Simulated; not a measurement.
# Eu2As2Mn2F2, a composed functional: a self-consistent calculation at fixed positions

Program: an electronic-structure code (development build), plane waves with its own PAW datasets. The cell is disordered. It was generated, and needn't be a real material.

## Input

Lengths are in Å, energies in eV and positions fractional. Keys for the starting density, mixing and convergence are left out.

```yaml
crystal:
  lattice:
    - [5.932135, 0.908932, -0.301821]
    - [-0.323111, 5.55899, 1.067125]
    - [0.043888, 1.833221, 5.463446]
  atoms:
    - { symbol: Eu, position: [0.549343, 0.801975, 0.620807] }
    - { symbol: Eu, position: [0.009343, 0.20517, 0.376248] }
    - { symbol: As, position: [0.150821, 0.292393, 0.83149] }
    - { symbol: As, position: [0.519076, 0.405076, 0.214149] }
    - { symbol: Mn, position: [0.212149, 0.773096, 0.216006] }
    - { symbol: Mn, position: [0.66296, 0.161105, 0.89347] }
    - { symbol: F, position: [0.942972, 0.596914, 0.873622] }
    - { symbol: F, position: [0.226297, 0.577849, 0.954175] }
kpoints:
  mp_grid: { grid: [3, 4, 4], shift: [0.5, 0.0, 0.0] }
magnetization:
  spin_polarized: false
scf:
  occupations: { method: fermi_dirac }
  lower_state_search: "off"
hamiltonian:
  pseudopotentials: { kind: paw }
  xc: { exchange: { slater: 0.24, b88: 0.76 }, correlation: pbe }
basis:
  ecutwfc: 420
```

## Result

- Free energy: -36471.5934 eV per cell, -4558.9492 eV per atom (its zero depends on the PAW datasets)
- Energy extrapolated to zero smearing: -36470.5969 eV per cell
- Valence electrons: 108
- k-points at the start of the run: 26
- Spin: not polarised

Electrons near each atom are the smooth valence density's integral over a sphere (radii in Å: Eu 1.40, As 1.40, Mn 1.40, F 0.96). The spheres may overlap, only waves up to 11 Å⁻¹ are summed, and the values aren't ionic charges.

| Atom | Electrons |
|---|---|
| Eu 1 | 14.69 |
| Eu 2 | 14.71 |
| As 3 | 13.89 |
| As 4 | 13.95 |
| Mn 5 | 14.05 |
| Mn 6 | 13.88 |
| F 7 | 6.70 |
| F 8 | 6.74 |

Long-wave Fourier components of the smooth valence density, as its integral over the cell times exp(-iG·r), in electrons:

| h k l | d, Å | Re | Im |
|---|---|---|---|
| 1 0 0 | 5.984 | -1.60 | -11.4 |
| 0 0 1 | 5.021 | 13.4 | 0.16 |
| 0 1 1 | 4.926 | -10.9 | -3.29 |
| 0 1 0 | 4.923 | -8.01 | -11.1 |
| 1 1 0 | 3.982 | 8.47 | -0.89 |
| 1 0 -1 | 3.919 | 12.0 | -3.99 |
| 1 1 1 | 3.907 | 3.63 | -8.90 |
| 1 0 1 | 3.777 | -9.59 | -5.75 |
| 1 -1 -1 | 3.707 | 3.31 | -7.98 |
| 1 -1 0 | 3.644 | -9.95 | 18.5 |
| 2 0 0 | 2.992 | 8.90 | -30.4 |
| 0 1 2 | 2.881 | 36.0 | -0.27 |
| 0 1 -1 | 2.879 | -12.7 | -8.92 |
| 0 2 1 | 2.825 | 16.5 | -11.8 |

This state isn't known to be the ground state.
